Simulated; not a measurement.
# Cs2Cl4Au2, a composed functional: a self-consistent calculation at fixed positions

Program: an electronic-structure code (development build), plane waves with its own PAW datasets. The cell is a known structure type with other elements put in, then strained and with its atoms displaced. It was generated, and needn't be a real material.

## Input

Lengths are in Å, energies in eV and positions fractional. Keys for the starting density, mixing and convergence are left out.

```yaml
crystal:
  lattice:
    - [4.459441, -0.018278, -0.029045]
    - [2.269838, -9.849989, -0.031354]
    - [0.037754, -0.009968, -5.778444]
  atoms:
    - { symbol: Cs, position: [0.548629, 0.829582, 0.765963] }
    - { symbol: Cs, position: [0.446217, 0.167059, 0.24318] }
    - { symbol: Cl, position: [0.203169, 0.56199, 0.737154] }
    - { symbol: Cl, position: [0.808282, 0.443047, 0.242029] }
    - { symbol: Au, position: [0.777494, 0.409752, 0.752516] }
    - { symbol: Au, position: [0.198027, 0.608299, 0.223417] }
    - { symbol: Cl, position: [0.919802, 0.145452, 0.773871] }
    - { symbol: Cl, position: [0.105955, 0.835934, 0.260379] }
kpoints:
  mp_grid: { grid: [3, 1, 2], shift: [0, 0, 0] }
magnetization:
  spin_polarized: false
scf:
  occupations: { method: fermi_dirac }
hamiltonian:
  pseudopotentials: { kind: paw }
  xc: { exchange: pbe, correlation: pbe, exx: { coeff: 0.161 } }
basis:
  ecutwfc: 420
```

## Result

The hybrid ran on the mesh above. Its free energy and density were then corrected to a 4×2×3 mesh, by adding the change that a PBE run showed between the two meshes.

- Free energy: -41973.1589 eV per cell, -5246.6449 eV per atom (its zero depends on the PAW datasets)
- Valence electrons: 84
- k-points at the start of the run: 4
- Spin: not polarised

Electrons near each atom are the smooth valence density's integral over a sphere (radii in Å: Cs 1.40, Cl 1.28, Au 1.40). The spheres may overlap, only waves up to 11 Å⁻¹ are summed, and the values aren't ionic charges.

| Atom | Electrons |
|---|---|
| Cs 1 | 6.68 |
| Cs 2 | 6.68 |
| Cl 3 | 6.19 |
| Cl 4 | 6.18 |
| Au 5 | 17.63 |
| Au 6 | 17.79 |
| Cl 7 | 6.20 |
| Cl 8 | 6.33 |

Long-wave Fourier components of the smooth valence density, as its integral over the cell times exp(-iG·r), in electrons:

| h k l | d, Å | Re | Im |
|---|---|---|---|
| 0 1 0 | 9.841 | -26.5 | 2.37 |
| 0 0 1 | 5.778 | 4.24 | 0.18 |
| 0 1 1 | 4.990 | 12.0 | -0.16 |
| 0 1 -1 | 4.975 | -14.7 | 1.29 |
| 0 2 0 | 4.920 | 7.93 | -2.03 |
| 1 1 0 | 4.356 | 13.4 | -0.27 |
| 1 0 0 | 4.341 | 9.56 | -0.36 |
| 0 2 1 | 3.752 | -18.4 | 1.31 |
| 0 2 -1 | 3.740 | 18.6 | -6.06 |
| 1 2 0 | 3.702 | -22.9 | 1.24 |
| 1 -1 0 | 3.674 | -28.0 | -2.71 |
| 1 1 1 | 3.501 | 25.1 | 1.86 |
| 1 0 1 | 3.491 | -23.9 | -2.67 |
| 1 1 -1 | 3.456 | -23.4 | -0.27 |

This state isn't known to be the ground state.
